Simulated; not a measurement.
# PtTb2Cl6, PBE: a self-consistent calculation at fixed positions

Program: an electronic-structure code (development build), plane waves with its own PAW datasets. The cell is a known structure type with other elements put in, then strained and with its atoms displaced. It was generated, and needn't be a real material.

## Input

Lengths are in Å, energies in eV and positions fractional. Keys for the starting density, mixing and convergence are left out.

```yaml
crystal:
  lattice:
    - [-0.001105, 4.852904, 4.83835]
    - [4.848291, -0.002671, 4.839916]
    - [4.847119, 4.853298, -0.001499]
  atoms:
    - { symbol: Pt, position: [0.983466, 0.018236, 0.996095] }
    - { symbol: Tb, position: [0.248585, 0.25523, 0.252849] }
    - { symbol: Tb, position: [0.808136, 0.733831, 0.717547] }
    - { symbol: Cl, position: [0.764669, 0.266091, 0.230117] }
    - { symbol: Cl, position: [0.206485, 0.788029, 0.218432] }
    - { symbol: Cl, position: [0.249482, 0.763839, 0.741431] }
    - { symbol: Cl, position: [0.772961, 0.250131, 0.707454] }
    - { symbol: Cl, position: [0.251195, 0.193878, 0.771212] }
    - { symbol: Cl, position: [0.789178, 0.776987, 0.226962] }
kpoints:
  mp_grid: { grid: [3, 3, 3], shift: [0.0, 0.0, 0.0] }
magnetization:
  spin_polarized: false
scf:
  occupations: { method: fermi_dirac }
  lower_state_search: "off"
hamiltonian:
  pseudopotentials: { kind: paw }
  xc: pbe
basis:
  ecutwfc: 420
```

## Result

- Free energy: -38886.3276 eV per cell, -4320.7031 eV per atom (its zero depends on the PAW datasets)
- Energy extrapolated to zero smearing: -38885.3903 eV per cell
- Valence electrons: 98
- k-points at the start of the run: 14
- Spin: not polarised

Electrons near each atom are the smooth valence density's integral over a sphere (radii in Å: Pt 1.40, Tb 1.40, Cl 1.28). The spheres may overlap, only waves up to 11 Å⁻¹ are summed, and the values aren't ionic charges.

| Atom | Electrons |
|---|---|
| Pt 1 | 17.74 |
| Tb 2 | 16.73 |
| Tb 3 | 16.74 |
| Cl 4 | 6.30 |
| Cl 5 | 6.43 |
| Cl 6 | 6.26 |
| Cl 7 | 6.24 |
| Cl 8 | 6.41 |
| Cl 9 | 6.47 |

Long-wave Fourier components of the smooth valence density, as its integral over the cell times exp(-iG·r), in electrons:

| h k l | d, Å | Re | Im |
|---|---|---|---|
| 0 1 0 | 5.599 | 17.2 | -1.70 |
| 0 0 1 | 5.598 | 13.3 | 0.03 |
| 1 0 0 | 5.597 | 25.3 | 0.50 |
| 1 1 1 | 5.595 | 18.1 | 0.30 |
| 1 0 1 | 4.854 | -4.04 | 0.54 |
| 0 1 1 | 4.848 | -4.50 | -2.79 |
| 1 1 0 | 4.840 | -3.45 | 2.39 |
| 1 -1 0 | 3.431 | 28.0 | -6.22 |
| 1 1 2 | 3.430 | 29.8 | -2.32 |
| 0 1 -1 | 3.429 | 30.4 | -2.54 |
| 2 1 1 | 3.426 | 29.4 | -5.74 |
| 1 2 1 | 3.425 | 30.3 | -0.41 |
| 1 0 -1 | 3.425 | 27.4 | -4.77 |
| 1 -1 1 | 2.927 | 13.6 | 0.96 |

This state isn't known to be the ground state.
